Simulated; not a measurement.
# Co2P2S6, a composed functional +U: a self-consistent calculation at fixed positions

Program: an electronic-structure code (development build), plane waves with its own PAW datasets. The cell is a known structure type with other elements put in, at an estimated volume. It was generated, and needn't be a real material.

## Input

Lengths are in Å, energies in eV and positions fractional. Keys for the starting density, mixing and convergence are left out.

```yaml
crystal:
  lattice:
    - [3.01727113, 5.22606584, 0.0]
    - [-3.01727113, 5.22606584, 0.0]
    - [-3.01727113, 1.74201822, 6.29891298]
  atoms:
    - { symbol: Co, position: [0.3291, 0.3418, 0.9873] }
    - { symbol: Co, position: [0.67128, 0.65744, 0.01394] }
    - { symbol: P, position: [0.0567, 0.8866, 0.17] }
    - { symbol: P, position: [0.9424, 0.1152, 0.8271] }
    - { symbol: S, position: [0.7651, 0.1362, 0.2603] }
    - { symbol: S, position: [0.0987, 0.5048, 0.2603] }
    - { symbol: S, position: [0.3965, 0.8384, 0.2603] }
    - { symbol: S, position: [0.2303, 0.8648, 0.7413] }
    - { symbol: S, position: [0.9049, 0.489, 0.7413] }
    - { symbol: S, position: [0.6061, 0.1636, 0.7413] }
kpoints:
  mp_grid: { grid: [4, 4, 3], shift: [0.0, 0.5, 0.0] }
magnetization:
  spin_polarized: false
scf:
  occupations: { method: fermi_dirac }
  lower_state_search: "off"
hamiltonian:
  pseudopotentials: { kind: paw }
  xc: { exchange: { rpw86: 0.62, pbe: 0.38 }, correlation: lda }
  hubbard:
    projectors: all-electron-ortho-atomic
    sites: [{ species: Co, l: d, u_eff: 2.43 }]
basis:
  ecutwfc: 420
```

## Result

- Free energy: -17465.2182 eV per cell, -1746.5218 eV per atom (its zero depends on the PAW datasets)
- Energy extrapolated to zero smearing: -17465.0873 eV per cell
- Valence electrons: 80
- k-points at the start of the run: 24
- Spin: not polarised

Electrons near each atom are the smooth valence density's integral over a sphere (radii in Å: Co 1.39, P 1.39, S 1.32). The spheres may overlap, only waves up to 11 Å⁻¹ are summed, and the values aren't ionic charges.

| Atom | Electrons |
|---|---|
| Co 1 | 16.11 |
| Co 2 | 16.09 |
| P 3 | 5.82 |
| P 4 | 5.97 |
| S 5 | 5.49 |
| S 6 | 5.49 |
| S 7 | 5.49 |
| S 8 | 5.53 |
| S 9 | 5.53 |
| S 10 | 5.53 |

Eigenvalues of the Hubbard occupation matrices (for one spin):

- Co 1 3d: 0.47 0.47 0.99 0.99 0.99
- Co 2 3d: 0.47 0.47 0.99 0.99 0.99

Long-wave Fourier components of the smooth valence density, as its integral over the cell times exp(-iG·r), in electrons:

| h k l | d, Å | Re | Im |
|---|---|---|---|
| 0 0 1 | 6.299 | 33.0 | -0.07 |
| 1 1 0 | 5.037 | -6.79 | -0.03 |
| 0 1 1 | 5.037 | -6.79 | 0.04 |
| 1 0 0 | 5.037 | -6.79 | 0.03 |
| 0 1 0 | 4.573 | -9.88 | -0.28 |
| 1 0 -1 | 4.573 | -9.89 | -0.29 |
| 1 1 1 | 4.573 | -9.89 | 0.29 |
| 1 1 -1 | 3.505 | -11.4 | -0.25 |
| 0 1 2 | 3.505 | -11.4 | 0.25 |
| 1 0 1 | 3.505 | -11.4 | 0.25 |
| 0 0 2 | 3.150 | 6.58 | -0.07 |
| 0 1 -1 | 3.062 | -17.3 | -0.09 |
| 1 0 -2 | 3.062 | -17.3 | -0.10 |
| 1 1 2 | 3.062 | -17.3 | 0.10 |

This state isn't known to be the ground state.
